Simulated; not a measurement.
# Eu2O3, a composed functional: a self-consistent calculation at fixed positions

Program: an electronic-structure code (development build), plane waves with its own PAW datasets. The cell is a known structure type with other elements put in, at an estimated volume. It was generated, and needn't be a real material.

## Input

Lengths are in Å, energies in eV and positions fractional. Keys for the starting density, mixing and convergence are left out.

```yaml
crystal:
  lattice:
    - [4.008566, 0.0, 0.0]
    - [-2.004283, 3.47152, 0.0]
    - [0.0, 0.0, 6.242347]
  atoms:
    - { symbol: Eu, position: [0.3333, 0.6667, 0.25], spin: 7.0 }
    - { symbol: Eu, position: [0.6667, 0.3333, 0.75], spin: 7.0 }
    - { symbol: O, position: [0.25, 0.25, 0.0] }
    - { symbol: O, position: [0.75, 0.0, 0.0] }
    - { symbol: O, position: [0.0, 0.75, 0.0] }
kpoints:
  mp_grid: { grid: [3, 3, 2], shift: [0, 0, 0] }
magnetization:
  spin_polarized: true
scf:
  occupations: { method: fermi_dirac }
hamiltonian:
  pseudopotentials: { kind: paw }
  xc:
    exchange: hjs_pbesol
    correlation: pbesol
    exx: { coeff: 0.227, omega: 0.259 }
basis:
  ecutwfc: 420
```

## Result

The hybrid ran on the mesh above. Its free energy and density were then corrected to a 5×5×3 mesh, by adding the change that a PBEsol run showed between the two meshes.

- Free energy: -19063.4037 eV per cell, -3812.6807 eV per atom (its zero depends on the PAW datasets)
- Valence electrons: 52
- k-points at the start of the run: 8
- Spin: collinear
- Total spin moment of the cell: about 11.9 μB

Electrons near each atom are the smooth valence density's integral over a sphere (radii in Å: Eu 1.40, O 0.95). The spheres may overlap, only waves up to 11 Å⁻¹ are summed, and the values aren't ionic charges. The spin moments are the program's own, from other spheres that don't overlap.

| Atom | Electrons | Spin moment, μB |
|---|---|---|
| Eu 1 | 15.11 | 6.46 |
| Eu 2 | 15.11 | 6.46 |
| O 3 | 5.66 | -0.76 |
| O 4 | 5.66 | -0.76 |
| O 5 | 5.66 | -0.76 |

Long-wave Fourier components of the smooth valence density, as the integral over the cell of the density times exp(-iG·r), in electrons:

| h k l | d, Å | Re | Im |
|---|---|---|---|
| 0 0 1 | 6.242 | 17.0 | 0.00 |
| 0 1 0 | 3.471 | -6.29 | 0.00 |
| 1 0 0 | 3.471 | -6.29 | 0.00 |
| 1 -1 0 | 3.471 | -6.30 | 0.00 |
| 0 0 2 | 3.121 | -6.56 | 0.00 |
| 0 1 1 | 3.034 | 21.5 | 0.00 |
| 0 1 -1 | 3.034 | -12.8 | 0.00 |
| 1 0 1 | 3.034 | -12.8 | 0.00 |
| 1 0 -1 | 3.034 | 21.5 | 0.00 |
| 1 -1 1 | 3.034 | 21.5 | 0.00 |
| 1 -1 -1 | 3.034 | -12.8 | 0.00 |
| 0 1 2 | 2.321 | 10.7 | 0.00 |
| 0 1 -2 | 2.321 | 11.1 | 0.00 |
| 1 0 2 | 2.321 | 11.1 | 0.00 |

This state isn't known to be the ground state. The atoms' spin moments are those before the correction to the finer mesh.
